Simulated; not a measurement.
# InS6, r2SCAN: a self-consistent calculation at fixed positions

Program: an electronic-structure code (development build), plane waves with its own PAW datasets. The system is an isolated atom, molecule or cluster in a periodic box.

## Input

Lengths are in Å, energies in eV and positions fractional. Keys for the starting density, mixing and convergence are left out.

```yaml
crystal:
  lattice:
    - [14.74142, 0.0, 0.0]
    - [0.0, 14.673414, 0.0]
    - [0.0, 0.0, 14.741963]
  atoms:
    - { symbol: In, position: [0.507224081, 0.506138068, 0.497167582] }
    - { symbol: S, position: [0.509812669, 0.643980912, 0.52848637] }
    - { symbol: S, position: [0.490269885, 0.532768524, 0.354363631] }
    - { symbol: S, position: [0.495393968, 0.356019088, 0.47095993] }
    - { symbol: S, position: [0.510886496, 0.469839794, 0.645636369] }
    - { symbol: S, position: [0.354376686, 0.5070714, 0.505754876] }
    - { symbol: S, position: [0.645623314, 0.493886844, 0.48607648] }
kpoints:
  mp_grid: { grid: [1, 1, 1], shift: [0.0, 0.0, 0.0] }
magnetization:
  spin_polarized: false
scf:
  occupations: { method: fermi_dirac }
  lower_state_search: "off"
hamiltonian:
  pseudopotentials: { kind: paw }
  xc: r2scan
basis:
  ecutwfc: 500
```

## Result

- Free energy: -11031.5143 eV per cell, -1575.9306 eV per atom (its zero depends on the PAW datasets)
- Energy extrapolated to zero smearing: -11031.3691 eV per cell
- Valence electrons: 49
- k-points at the start of the run: 1
- Spin: not polarised

Electrons near each atom are the smooth valence density's integral over a sphere (radii in Å: In 1.40, S 1.32). The spheres may overlap, only waves up to 11 Å⁻¹ are summed, and the values aren't ionic charges.

| Atom | Electrons |
|---|---|
| In 1 | 13.09 |
| S 2 | 5.24 |
| S 3 | 5.14 |
| S 4 | 5.04 |
| S 5 | 5.04 |
| S 6 | 5.03 |
| S 7 | 5.27 |

Long-wave Fourier components of the smooth valence density, as its integral over the cell times exp(-iG·r), in electrons:

| h k l | d, Å | Re | Im |
|---|---|---|---|
| 0 0 1 | 14.742 | -42.6 | -0.54 |
| 1 0 0 | 14.741 | -42.8 | 0.82 |
| 0 1 0 | 14.673 | -42.6 | 0.63 |
| 1 0 1 | 10.424 | 36.7 | -0.35 |
| 1 0 -1 | 10.424 | 36.9 | -1.17 |
| 0 1 1 | 10.400 | 36.9 | -0.08 |
| 0 1 -1 | 10.400 | 36.7 | -1.07 |
| 1 1 0 | 10.400 | 36.9 | -1.31 |
| 1 -1 0 | 10.400 | 36.7 | -0.13 |
| 1 1 1 | 8.498 | -31.5 | 0.80 |
| 1 1 -1 | 8.498 | -31.3 | 1.62 |
| 1 -1 1 | 8.498 | -31.1 | -0.22 |
| 1 -1 -1 | 8.498 | -31.6 | 0.48 |
| 0 0 2 | 7.371 | 28.8 | 0.97 |

This state isn't known to be the ground state.
